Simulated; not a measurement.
# Y2O4Cu2, r2SCAN: a self-consistent calculation at fixed positions

Program: an electronic-structure code (development build), plane waves with its own PAW datasets. The cell matches entry 1531596 of the Crystallography Open Database, at 1.032 times its volume per atom.

## Input

Lengths are in Å, energies in eV and positions fractional. Keys for the starting density, mixing and convergence are left out.

```yaml
crystal:
  lattice:
    - [1.788334, 3.097481, 0.0]
    - [-1.788334, 3.097481, 0.0]
    - [0.0, 0.0, 11.525346]
  atoms:
    - { symbol: "Y", position: [0.0, 0.0, 0.0] }
    - { symbol: "Y", position: [0.0, 0.0, 0.5] }
    - { symbol: O, position: [0.3333, 0.3334, 0.0905] }
    - { symbol: O, position: [0.6666, 0.6667, 0.5905] }
    - { symbol: O, position: [0.3333, 0.3334, 0.4095] }
    - { symbol: O, position: [0.6667, 0.6667, 0.9095] }
    - { symbol: Cu, position: [0.3333, 0.3334, 0.25] }
    - { symbol: Cu, position: [0.6666, 0.6667, 0.75] }
kpoints:
  mp_grid: { grid: [6, 6, 2], shift: [0.0, 0.0, 0.0] }
magnetization:
  spin_polarized: false
scf:
  occupations: { method: fermi_dirac }
  lower_state_search: "off"
hamiltonian:
  pseudopotentials: { kind: paw }
  xc: r2scan
basis:
  ecutwfc: 500
```

## Result

- Free energy: -23266.5494 eV per cell, -2908.3187 eV per atom (its zero depends on the PAW datasets)
- Energy extrapolated to zero smearing: -23266.5494 eV per cell
- Valence electrons: 84
- k-points at the start of the run: 40
- Spin: not polarised

Electrons near each atom are the smooth valence density's integral over a sphere (radii in Å: Y 1.40, O 0.95, Cu 1.40). The spheres may overlap, only waves up to 11 Å⁻¹ are summed, and the values aren't ionic charges.

| Atom | Electrons |
|---|---|
| Y 1 | 8.89 |
| Y 2 | 8.89 |
| O 3 | 5.75 |
| O 4 | 5.75 |
| O 5 | 5.75 |
| O 6 | 5.75 |
| Cu 7 | 18.96 |
| Cu 8 | 18.96 |

Long-wave Fourier components of the smooth valence density, as its integral over the cell times exp(-iG·r), in electrons:

| h k l | d, Å | Re | Im |
|---|---|---|---|
| 0 0 2 | 5.763 | -8.37 | 0.00 |
| 0 1 0 | 3.098 | -13.2 | 0.01 |
| 1 0 0 | 3.098 | -13.2 | -0.01 |
| 1 1 0 | 3.098 | -13.2 | 0.00 |
| 0 1 1 | 2.991 | -33.6 | 0.01 |
| 0 1 -1 | 2.991 | 33.6 | -0.01 |
| 1 0 1 | 2.991 | -33.6 | -0.01 |
| 1 0 -1 | 2.991 | 33.6 | 0.01 |
| 1 1 1 | 2.991 | 33.6 | 0.00 |
| 1 1 -1 | 2.991 | -33.6 | 0.00 |
| 0 0 4 | 2.881 | 27.4 | 0.00 |
| 0 1 2 | 2.728 | 19.7 | 0.00 |
| 0 1 -2 | 2.728 | 19.7 | 0.00 |
| 1 0 2 | 2.728 | 19.7 | 0.01 |

This state isn't known to be the ground state.
